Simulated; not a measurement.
# ReYSr2O6, PBE +U: a self-consistent calculation at fixed positions

Program: an electronic-structure code (development build), plane waves with its own PAW datasets. The cell is a known structure type with other elements put in, at an estimated volume. It was generated, and needn't be a real material.

## Input

Lengths are in Å, energies in eV and positions fractional. Keys for the starting density, mixing and convergence are left out.

```yaml
crystal:
  lattice:
    - [0.0, 4.23478467, 4.23478467]
    - [4.23478467, 0.0, 4.23478467]
    - [4.23478467, 4.23478467, 0.0]
  atoms:
    - { symbol: Re, position: [0.0, 0.0, 0.0], spin: 2.0 }
    - { symbol: "Y", position: [0.5, 0.5, 0.5] }
    - { symbol: Sr, position: [0.25, 0.25, 0.25] }
    - { symbol: Sr, position: [0.75, 0.75, 0.75] }
    - { symbol: O, position: [0.76329556, 0.23670444, 0.23670444] }
    - { symbol: O, position: [0.23670444, 0.76329556, 0.76329556] }
    - { symbol: O, position: [0.23670444, 0.76329556, 0.23670444] }
    - { symbol: O, position: [0.76329556, 0.23670444, 0.76329556] }
    - { symbol: O, position: [0.23670444, 0.23670444, 0.76329556] }
    - { symbol: O, position: [0.76329556, 0.76329556, 0.23670444] }
kpoints:
  mp_grid: { grid: [4, 4, 4], shift: [0.0, 0.0, 0.0] }
magnetization:
  spin_polarized: true
scf:
  occupations: { method: gaussian, width: 0.0833 }
hamiltonian:
  pseudopotentials: { kind: paw }
  xc: pbe
  hubbard:
    projectors: all-electron-ortho-atomic
    sites: [{ species: Re, l: d, u_eff: 3.71 }]
basis:
  ecutwfc: 420
```

## Result

- Free energy: -25217.0609 eV per cell, -2521.7061 eV per atom (its zero depends on the PAW datasets)
- Energy extrapolated to zero smearing: -25217.0603 eV per cell
- Valence electrons: 82
- k-points at the start of the run: 36 (the crystal's symmetry wasn't imposed)
- Spin: collinear
- Total spin moment of the cell: about 2.0 μB

Electrons near each atom are the smooth valence density's integral over a sphere (radii in Å: Re 1.40, Y 1.40, Sr 1.40, O 0.95). The spheres may overlap, only waves up to 11 Å⁻¹ are summed, and the values aren't ionic charges. The spin moments are the program's own, from other spheres that don't overlap.

| Atom | Electrons | Spin moment, μB |
|---|---|---|
| Re 1 | 13.99 | 1.02 |
| Y 2 | 9.17 | 0.01 |
| Sr 3 | 7.92 | 0.01 |
| Sr 4 | 7.92 | 0.01 |
| O 5 | 5.69 | 0.02 |
| O 6 | 5.69 | 0.02 |
| O 7 | 5.69 | 0.02 |
| O 8 | 5.69 | 0.02 |
| O 9 | 5.69 | 0.02 |
| O 10 | 5.69 | 0.02 |

Eigenvalues of the Hubbard occupation matrices (spin up; spin down):

- Re 1 5d: 0.42 0.42 0.44 0.97 0.97; 0.25 0.25 0.29 0.38 0.38

Long-wave Fourier components of the smooth valence density, as its integral over the cell times exp(-iG·r), in electrons:

| h k l | d, Å | Re | Im |
|---|---|---|---|
| 0 0 1 | 4.890 | 6.24 | 0.00 |
| 0 1 0 | 4.890 | 6.26 | 0.00 |
| 1 0 0 | 4.890 | 6.24 | 0.00 |
| 1 1 1 | 4.890 | 6.24 | 0.00 |
| 0 1 1 | 4.235 | 15.8 | 0.00 |
| 1 0 1 | 4.235 | 15.8 | 0.00 |
| 1 1 0 | 4.235 | 15.8 | 0.00 |
| 0 1 -1 | 2.994 | 13.7 | 0.00 |
| 1 0 -1 | 2.994 | 13.5 | 0.00 |
| 1 1 2 | 2.994 | 13.5 | 0.00 |
| 1 2 1 | 2.994 | 13.7 | 0.00 |
| 1 -1 0 | 2.994 | 13.7 | 0.00 |
| 2 1 1 | 2.994 | 13.5 | 0.00 |
| 0 1 2 | 2.554 | 1.62 | 0.00 |

This state isn't known to be the ground state.
